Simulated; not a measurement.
# ScPd, r2SCAN: a self-consistent calculation at fixed positions

Program: an electronic-structure code (development build), plane waves with its own PAW datasets. The system is an isolated atom, molecule or cluster in a periodic box.

## Input

Lengths are in Å, energies in eV and positions fractional. Keys for the starting density, mixing and convergence are left out.

```yaml
crystal:
  lattice:
    - [10.17657, 0.0, 0.0]
    - [0.0, 11.77427, 0.0]
    - [0.0, 0.0, 11.32679]
  atoms:
    - { symbol: Sc, position: [0.989532, 0.462738, 0.750924] }
    - { symbol: Pd, position: [0.017937, 0.19234, 0.766026] }
kpoints:
  mp_grid: { grid: [1, 1, 1], shift: [0.0, 0.0, 0.0] }
magnetization:
  spin_polarized: false
scf:
  occupations: { method: fermi_dirac }
  lower_state_search: "off"
hamiltonian:
  pseudopotentials: { kind: paw }
  xc: r2scan
basis:
  ecutwfc: 500
```

## Result

- Free energy: -9119.2391 eV per cell, -4559.6196 eV per atom (its zero depends on the PAW datasets)
- Energy extrapolated to zero smearing: -9119.1079 eV per cell
- Valence electrons: 29
- k-points at the start of the run: 1
- Spin: not polarised

Electrons near each atom are the smooth valence density's integral over a sphere (radii in Å: Sc 1.40, Pd 1.40). The spheres may overlap, only waves up to 11 Å⁻¹ are summed, and the values aren't ionic charges.

| Atom | Electrons |
|---|---|
| Sc 1 | 9.15 |
| Pd 2 | 16.98 |

Long-wave Fourier components of the smooth valence density, as its integral over the cell times exp(-iG·r), in electrons:

| h k l | d, Å | Re | Im |
|---|---|---|---|
| 0 1 0 | 11.774 | -3.83 | -19.0 |
| 0 0 1 | 11.327 | 1.82 | 27.7 |
| 1 0 0 | 10.177 | 27.3 | -1.29 |
| 0 1 1 | 8.163 | 18.7 | -5.16 |
| 0 1 -1 | 8.163 | -17.7 | 1.94 |
| 1 1 0 | 7.699 | -5.08 | -19.3 |
| 1 -1 0 | 7.699 | -1.85 | 16.8 |
| 1 0 1 | 7.570 | 2.98 | 26.0 |
| 1 0 -1 | 7.570 | 0.48 | -26.3 |
| 1 1 1 | 6.367 | 18.9 | -6.40 |
| 1 1 -1 | 6.367 | -18.2 | 3.20 |
| 1 -1 1 | 6.367 | -15.4 | -0.21 |
| 1 -1 -1 | 6.367 | 16.8 | 3.15 |
| 0 2 0 | 5.887 | -4.26 | -6.33 |

A later search on this cell and these settings reached a state 1.7 meV per atom lower, so the state above isn't the ground state.
